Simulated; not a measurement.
# F6RbPb, PBE: a self-consistent calculation at fixed positions

Program: an electronic-structure code (development build), plane waves with its own PAW datasets. The cell is a known structure type with other elements put in, then strained and with its atoms displaced. It was generated, and needn't be a real material.

## Input

Lengths are in Å, energies in eV and positions fractional. Keys for the starting density, mixing and convergence are left out.

```yaml
crystal:
  lattice:
    - [5.07327, 0.006312, 0.001839]
    - [-0.597065, 5.048489, 0.023396]
    - [-0.602368, -0.658878, 4.945094]
  atoms:
    - { symbol: F, position: [0.271314, 0.271149, 0.886779] }
    - { symbol: F, position: [0.832384, 0.219388, 0.22058] }
    - { symbol: F, position: [0.282934, 0.853371, 0.326972] }
    - { symbol: F, position: [0.734109, 0.716218, 0.111987] }
    - { symbol: F, position: [0.74266, 0.181578, 0.741152] }
    - { symbol: F, position: [0.152901, 0.671893, 0.788675] }
    - { symbol: Rb, position: [0.487157, 0.463297, 0.47983] }
    - { symbol: Pb, position: [0.989948, 0.039351, 0.975769] }
kpoints:
  mp_grid: { grid: [4, 4, 4], shift: [0.5, 0.0, 0.5] }
magnetization:
  spin_polarized: false
scf:
  occupations: { method: methfessel_paxton, width: 0.1359 }
  lower_state_search: "off"
hamiltonian:
  pseudopotentials: { kind: paw }
  xc: pbe
basis:
  ecutwfc: 420
```

## Result

- Free energy: -20018.4846 eV per cell, -2502.3106 eV per atom (its zero depends on the PAW datasets)
- Energy extrapolated to zero smearing: -20018.4822 eV per cell
- Valence electrons: 65
- k-points at the start of the run: 32
- Spin: not polarised

Electrons near each atom are the smooth valence density's integral over a sphere (radii in Å: F 0.96, Rb 1.40, Pb 1.40). The spheres may overlap, only waves up to 11 Å⁻¹ are summed, and the values aren't ionic charges.

| Atom | Electrons |
|---|---|
| F 1 | 6.75 |
| F 2 | 6.85 |
| F 3 | 6.51 |
| F 4 | 6.57 |
| F 5 | 6.78 |
| F 6 | 6.53 |
| Rb 7 | 7.54 |
| Pb 8 | 12.96 |

Long-wave Fourier components of the smooth valence density, as its integral over the cell times exp(-iG·r), in electrons:

| h k l | d, Å | Re | Im |
|---|---|---|---|
| 0 1 0 | 5.008 | 6.38 | -5.54 |
| 1 0 0 | 4.993 | 7.67 | 0.68 |
| 0 0 1 | 4.948 | 13.1 | 1.43 |
| 1 -1 0 | 3.794 | 4.14 | 4.13 |
| 1 0 -1 | 3.778 | 8.63 | 0.12 |
| 0 1 -1 | 3.768 | 3.13 | -0.37 |
| 1 1 0 | 3.325 | 18.4 | 1.32 |
| 0 1 1 | 3.315 | 15.0 | -4.82 |
| 1 0 1 | 3.300 | 19.5 | 5.80 |
| 1 -1 -1 | 3.019 | 12.5 | 5.12 |
| 1 1 -1 | 3.013 | 9.10 | 0.29 |
| 1 -1 1 | 3.003 | 10.9 | 2.48 |
| 1 1 1 | 2.561 | -17.3 | -0.43 |
| 0 2 0 | 2.504 | -12.6 | -7.17 |

This state isn't known to be the ground state.
